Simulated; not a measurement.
# Ce3Pd3Zn3, PBE: a self-consistent calculation at fixed positions

Program: an electronic-structure code (development build), plane waves with its own PAW datasets. The cell is a known structure type with other elements put in, at an estimated volume. It was generated, and needn't be a real material.

## Input

Lengths are in Å, energies in eV and positions fractional. Keys for the starting density, mixing and convergence are left out.

```yaml
crystal:
  lattice:
    - [3.792565, 6.568913, 0.0]
    - [-3.792565, 6.568913, 0.0]
    - [0.0, 0.0, 4.056705]
  atoms:
    - { symbol: Ce, position: [0.58362, 0.41638, 0.5] }
    - { symbol: Ce, position: [0.41638, 0.0, 0.5] }
    - { symbol: Ce, position: [0.0, 0.58362, 0.5] }
    - { symbol: Pd, position: [0.0, 0.0, 0.5] }
    - { symbol: Zn, position: [0.2375, 0.7625, 0.0] }
    - { symbol: Zn, position: [0.7625, 0.0, 0.0] }
    - { symbol: Zn, position: [0.0, 0.2375, 0.0] }
    - { symbol: Pd, position: [0.3333, 0.3334, 0.0] }
    - { symbol: Pd, position: [0.6667, 0.6666, 0.0] }
kpoints:
  mp_grid: { grid: [3, 3, 5], shift: [0.0, 0.0, 0.0] }
magnetization:
  spin_polarized: false
scf:
  occupations: { method: fermi_dirac }
  lower_state_search: "off"
hamiltonian:
  pseudopotentials: { kind: paw }
  xc: pbe
basis:
  ecutwfc: 420
```

## Result

- Free energy: -50608.0358 eV per cell, -5623.1151 eV per atom (its zero depends on the PAW datasets)
- Energy extrapolated to zero smearing: -50607.6744 eV per cell
- Valence electrons: 126
- k-points at the start of the run: 12
- Spin: not polarised

Electrons near each atom are the smooth valence density's integral over a sphere (radii in Å: Ce 1.40, Pd 1.40, Zn 1.40). The spheres may overlap, only waves up to 11 Å⁻¹ are summed, and the values aren't ionic charges.

| Atom | Electrons |
|---|---|
| Ce 1 | 9.29 |
| Ce 2 | 9.29 |
| Ce 3 | 9.29 |
| Pd 4 | 17.29 |
| Zn 5 | 11.13 |
| Zn 6 | 11.13 |
| Zn 7 | 11.13 |
| Pd 8 | 17.30 |
| Pd 9 | 17.30 |

Long-wave Fourier components of the smooth valence density, as its integral over the cell times exp(-iG·r), in electrons:

| h k l | d, Å | Re | Im |
|---|---|---|---|
| 0 1 0 | 6.569 | 5.74 | 0.00 |
| 1 1 0 | 6.569 | 5.76 | 0.00 |
| 1 0 0 | 6.569 | 5.76 | 0.00 |
| 0 0 1 | 4.057 | 22.8 | 0.00 |
| 1 2 0 | 3.793 | 25.2 | 5.59 |
| 1 -1 0 | 3.793 | 25.2 | 5.59 |
| 2 1 0 | 3.793 | 25.2 | -5.59 |
| 0 1 1 | 3.452 | -11.3 | 0.00 |
| 0 1 -1 | 3.452 | -11.3 | 0.00 |
| 1 1 1 | 3.452 | -11.2 | 0.00 |
| 1 1 -1 | 3.452 | -11.2 | 0.00 |
| 1 0 1 | 3.452 | -11.2 | 0.00 |
| 1 0 -1 | 3.452 | -11.2 | 0.00 |
| 0 2 0 | 3.284 | 1.84 | 0.00 |

This state isn't known to be the ground state.
